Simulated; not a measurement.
# Re2Ti2, PBE: a self-consistent calculation at fixed positions

Program: an electronic-structure code (development build), plane waves with its own PAW datasets. The cell is strained, with displaced atoms. It was generated, and needn't be a real material.

## Input

Lengths are in Å, energies in eV and positions fractional. Keys for the starting density, mixing and convergence are left out.

```yaml
crystal:
  lattice:
    - [3.238438, 0.01001, -3.203381]
    - [0.024001, 3.211913, 0.013991]
    - [3.225761, 0.037992, 3.190703]
  atoms:
    - { symbol: Re, position: [0.993871, 0.980084, 0.007479] }
    - { symbol: Re, position: [0.497925, 0.004539, 0.49952] }
    - { symbol: Ti, position: [0.97962, 0.509232, 0.456053] }
    - { symbol: Ti, position: [0.492459, 0.541243, 0.985473] }
kpoints:
  mp_grid: { grid: [4, 6, 4], shift: [0.0, 0.5, 0.0] }
magnetization:
  spin_polarized: false
scf:
  occupations: { method: fermi_dirac }
  lower_state_search: "off"
hamiltonian:
  pseudopotentials: { kind: paw }
  xc: pbe
basis:
  ecutwfc: 420
```

## Result

- Free energy: -26736.3214 eV per cell, -6684.0803 eV per atom (its zero depends on the PAW datasets)
- Energy extrapolated to zero smearing: -26736.2379 eV per cell
- Valence electrons: 54
- k-points at the start of the run: 48
- Spin: not polarised

Electrons near each atom are the smooth valence density's integral over a sphere (radii in Å: Re 1.40, Ti 1.40). The spheres may overlap, only waves up to 11 Å⁻¹ are summed, and the values aren't ionic charges.

| Atom | Electrons |
|---|---|
| Re 1 | 13.61 |
| Re 2 | 13.56 |
| Ti 3 | 11.16 |
| Ti 4 | 11.11 |

Long-wave Fourier components of the smooth valence density, as its integral over the cell times exp(-iG·r), in electrons:

| h k l | d, Å | Re | Im |
|---|---|---|---|
| 1 0 0 | 4.555 | -0.07 | 1.06 |
| 0 0 1 | 4.536 | 0.31 | -2.31 |
| 1 0 1 | 3.232 | 2.98 | -4.10 |
| 0 1 0 | 3.212 | 2.45 | 3.32 |
| 1 0 -1 | 3.197 | 2.27 | 2.34 |
| 0 1 1 | 2.642 | -0.07 | 3.25 |
| 1 1 0 | 2.630 | -0.22 | -0.57 |
| 1 -1 0 | 2.619 | -0.21 | -0.14 |
| 0 1 -1 | 2.601 | -0.06 | 1.52 |
| 1 1 1 | 2.295 | 22.3 | 1.83 |
| 2 0 0 | 2.277 | 22.3 | 2.52 |
| 1 -1 -1 | 2.276 | 22.3 | 0.68 |
| 0 0 2 | 2.268 | 21.4 | 3.42 |
| 1 -1 1 | 2.261 | 21.1 | 4.11 |

This state isn't known to be the ground state.
